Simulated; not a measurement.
# Rb2In2Te8, r2SCAN with spin-orbit coupling: a self-consistent calculation at fixed positions

Program: an electronic-structure code (development build), plane waves with its own PAW datasets. The cell is a known structure type with other elements put in, at an estimated volume. It was generated, and needn't be a real material.

## Input

Lengths are in Å, energies in eV and positions fractional. Keys for the starting density, mixing and convergence are left out.

```yaml
crystal:
  lattice:
    - [6.518038, 0.0, 0.0]
    - [0.0, 6.518038, 0.0]
    - [0.0, 0.0, 7.990796]
  atoms:
    - { symbol: Rb, position: [0.0, 0.5, 0.5] }
    - { symbol: Rb, position: [0.5, 0.0, 0.5] }
    - { symbol: In, position: [0.0, 0.0, 0.0] }
    - { symbol: In, position: [0.5, 0.5, 0.0] }
    - { symbol: Te, position: [0.237, 0.737, 0.0] }
    - { symbol: Te, position: [0.263, 0.237, 0.0] }
    - { symbol: Te, position: [0.763, 0.263, 0.0] }
    - { symbol: Te, position: [0.737, 0.763, 0.0] }
    - { symbol: Te, position: [0.0, 0.0, 0.273] }
    - { symbol: Te, position: [0.5, 0.5, 0.727] }
    - { symbol: Te, position: [0.0, 0.0, 0.727] }
    - { symbol: Te, position: [0.5, 0.5, 0.273] }
kpoints:
  mp_grid: { grid: [3, 3, 3], shift: [0.0, 0.0, 0.0] }
magnetization:
  noncollinear: true
  spin_orbit: true
scf:
  occupations: { method: fermi_dirac }
hamiltonian:
  pseudopotentials: { kind: paw_fr }
  xc: r2scan
basis:
  ecutwfc: 500
```

## Result

- Free energy: -73589.3622 eV per cell, -6132.4468 eV per atom (its zero depends on the PAW datasets)
- Energy extrapolated to zero smearing: -73589.2476 eV per cell
- Valence electrons: 172
- k-points at the start of the run: 6
- Spin: spinor wavefunctions, with every site's spin moment under 0.01 μB

Electrons near each atom are the smooth valence density's integral over a sphere (radii in Å: Rb 1.40, In 1.40, Te 1.40). The spheres may overlap, only waves up to 11 Å⁻¹ are summed, and the values aren't ionic charges.

| Atom | Electrons |
|---|---|
| Rb 1 | 7.47 |
| Rb 2 | 7.47 |
| In 3 | 13.63 |
| In 4 | 13.63 |
| Te 5 | 14.67 |
| Te 6 | 14.67 |
| Te 7 | 14.67 |
| Te 8 | 14.67 |
| Te 9 | 14.55 |
| Te 10 | 14.55 |
| Te 11 | 14.55 |
| Te 12 | 14.55 |

Long-wave Fourier components of the smooth valence density, as its integral over the cell times exp(-iG·r), in electrons:

| h k l | d, Å | Re | Im |
|---|---|---|---|
| 0 0 1 | 7.991 | 58.1 | 0.00 |
| 1 1 0 | 4.609 | 57.1 | 0.00 |
| 1 -1 0 | 4.609 | 57.1 | 0.00 |
| 0 0 2 | 3.995 | 31.1 | 0.00 |
| 1 1 1 | 3.992 | 22.5 | 0.00 |
| 1 1 -1 | 3.992 | 22.5 | 0.00 |
| 1 -1 1 | 3.992 | 22.5 | 0.00 |
| 1 -1 -1 | 3.992 | 22.5 | 0.00 |
| 0 2 0 | 3.259 | 25.7 | 0.00 |
| 2 0 0 | 3.259 | 25.7 | 0.00 |
| 1 1 2 | 3.019 | -30.0 | 0.00 |
| 1 1 -2 | 3.019 | -30.0 | 0.00 |
| 1 -1 2 | 3.019 | -30.0 | 0.00 |
| 1 -1 -2 | 3.019 | -30.0 | 0.00 |

This state isn't known to be the ground state.
